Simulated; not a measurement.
# Fe2Cl2O2, HSE06: a self-consistent calculation at fixed positions

Program: an electronic-structure code (development build), plane waves with its own PAW datasets. The cell is strained, with displaced atoms. It was generated, and needn't be a real material.

## Input

Lengths are in Å, energies in eV and positions fractional. Keys for the starting density, mixing and convergence are left out.

```yaml
crystal:
  lattice:
    - [3.777491, -0.04521, 0.067106]
    - [-0.092229, 7.501593, -0.007488]
    - [0.059053, -0.00323, 3.278604]
  atoms:
    - { symbol: Fe, position: [0.014779, 0.09988, 0.489294], spin: 4.0 }
    - { symbol: Fe, position: [0.517795, 0.901532, 0.996855], spin: 4.0 }
    - { symbol: Cl, position: [0.013297, 0.314205, 0.993889] }
    - { symbol: Cl, position: [0.506018, 0.700649, 0.495505] }
    - { symbol: O, position: [0.993038, 0.918164, 0.002953] }
    - { symbol: O, position: [0.510436, 0.082185, 0.525015] }
kpoints:
  mp_grid: { grid: [5, 3, 6], shift: [0, 0, 0] }
magnetization:
  spin_polarized: true
scf:
  occupations: { method: fermi_dirac }
hamiltonian:
  pseudopotentials: { kind: paw }
  xc: hse06
basis:
  ecutwfc: 420
```

## Result

- Free energy: -12255.0807 eV per cell, -2042.5135 eV per atom (its zero depends on the PAW datasets)
- Energy extrapolated to zero smearing: -12255.0807 eV per cell
- Valence electrons: 58
- k-points at the start of the run: 46
- Spin: collinear
- Total spin moment of the cell: about 10.0 μB

Electrons near each atom are the smooth valence density's integral over a sphere (radii in Å: Fe 1.40, Cl 1.28, O 0.95). The spheres may overlap, only waves up to 11 Å⁻¹ are summed, and the values aren't ionic charges. The spin moments are the program's own, from other spheres that don't overlap.

| Atom | Electrons | Spin moment, μB |
|---|---|---|
| Fe 1 | 15.90 | 3.88 |
| Fe 2 | 16.13 | 3.77 |
| Cl 3 | 6.32 | 0.22 |
| Cl 4 | 6.38 | 0.21 |
| O 5 | 5.82 | 0.43 |
| O 6 | 5.81 | 0.43 |

Long-wave Fourier components of the smooth valence density, as its integral over the cell times exp(-iG·r), in electrons:

| h k l | d, Å | Re | Im |
|---|---|---|---|
| 0 1 0 | 7.500 | 29.6 | 0.08 |
| 1 0 0 | 3.775 | 0.00 | 0.60 |
| 0 2 0 | 3.750 | 6.16 | 0.58 |
| 1 -1 0 | 3.405 | 1.43 | 17.4 |
| 1 1 0 | 3.340 | -2.19 | -15.7 |
| 0 0 1 | 3.277 | 0.08 | 0.14 |
| 0 1 -1 | 3.004 | -0.22 | 10.6 |
| 0 1 1 | 3.001 | -0.13 | 10.8 |
| 1 -2 0 | 2.693 | 1.94 | 9.31 |
| 1 2 0 | 2.629 | -1.51 | -8.51 |
| 1 0 1 | 2.520 | -6.89 | 0.26 |
| 0 3 0 | 2.500 | -1.30 | -0.53 |
| 0 2 -1 | 2.469 | 0.85 | 28.4 |
| 0 2 1 | 2.466 | 0.18 | 28.6 |

This state isn't known to be the ground state. A hybrid can settle in a wrong state on a partly filled d or f shell, so these values are doubtful.
